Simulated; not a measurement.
# Ag3Pb3CdV3, r2SCAN: a self-consistent calculation at fixed positions

Program: an electronic-structure code (development build), plane waves with its own PAW datasets. The cell is a stack of two films. It was generated, and needn't be a real material.

## Input

Lengths are in Å, energies in eV and positions fractional. Keys for the starting density, mixing and convergence are left out.

```yaml
crystal:
  lattice:
    - [4.622316, 0.013422, 0.012537]
    - [1.031022, -4.288324, 0.04855]
    - [0.040766, -0.158241, 15.036868]
  atoms:
    - { symbol: Ag, position: [0.31352, 0.444714, 0.130041] }
    - { symbol: Ag, position: [0.641315, 0.771878, 0.298377] }
    - { symbol: Ag, position: [0.96469, 0.126341, 0.468093] }
    - { symbol: Pb, position: [0.624528, 0.773145, 0.041671] }
    - { symbol: Pb, position: [0.954667, 0.107167, 0.217753] }
    - { symbol: Pb, position: [0.307874, 0.436326, 0.379449] }
    - { symbol: Cd, position: [0.493994, 0.509061, 0.848602] }
    - { symbol: V, position: [0.985938, 0.517799, 0.634445] }
    - { symbol: V, position: [3.8e-05, 0.01601, 0.851624] }
    - { symbol: V, position: [0.491134, 0.016765, 0.632953] }
kpoints:
  mp_grid: { grid: [4, 4, 2], shift: [0.0, 0.0, 0.5] }
magnetization:
  spin_polarized: false
scf:
  occupations: { method: fermi_dirac, width: 0.0487 }
  lower_state_search: "off"
hamiltonian:
  pseudopotentials: { kind: paw }
  xc: r2scan
basis:
  ecutwfc: 500
```

## Result

- Free energy: -75580.1923 eV per cell, -7558.0192 eV per atom (its zero depends on the PAW datasets)
- Energy extrapolated to zero smearing: -75580.1351 eV per cell
- Valence electrons: 158
- k-points at the start of the run: 16
- Spin: not polarised

Electrons near each atom are the smooth valence density's integral over a sphere (radii in Å: Ag 1.40, Pb 1.40, Cd 1.40, V 1.40). The spheres may overlap, only waves up to 11 Å⁻¹ are summed, and the values aren't ionic charges.

| Atom | Electrons |
|---|---|
| Ag 1 | 18.06 |
| Ag 2 | 18.13 |
| Ag 3 | 17.96 |
| Pb 4 | 11.95 |
| Pb 5 | 12.05 |
| Pb 6 | 12.02 |
| Cd 7 | 18.66 |
| V 8 | 11.50 |
| V 9 | 11.47 |
| V 10 | 11.49 |

Long-wave Fourier components of the smooth valence density, as its integral over the cell times exp(-iG·r), in electrons:

| h k l | d, Å | Re | Im |
|---|---|---|---|
| 0 0 1 | 15.034 | -3.12 | -16.1 |
| 0 0 2 | 7.517 | -11.4 | 5.92 |
| 0 0 3 | 5.011 | -13.6 | 4.35 |
| 1 0 0 | 4.497 | -7.97 | 1.43 |
| 1 0 1 | 4.309 | -21.5 | -2.55 |
| 1 0 -1 | 4.308 | -21.7 | -3.51 |
| 0 1 0 | 4.291 | -7.69 | -1.24 |
| 0 1 1 | 4.149 | -12.5 | 12.8 |
| 0 1 -1 | 4.103 | -17.1 | 13.8 |
| 1 0 2 | 3.860 | 1.73 | -5.61 |
| 1 0 -2 | 3.859 | 16.5 | 0.43 |
| 0 1 2 | 3.761 | 1.91 | -6.88 |
| 0 0 4 | 3.759 | -36.0 | -12.2 |
| 0 1 -2 | 3.693 | 8.22 | -9.51 |

This state isn't known to be the ground state.
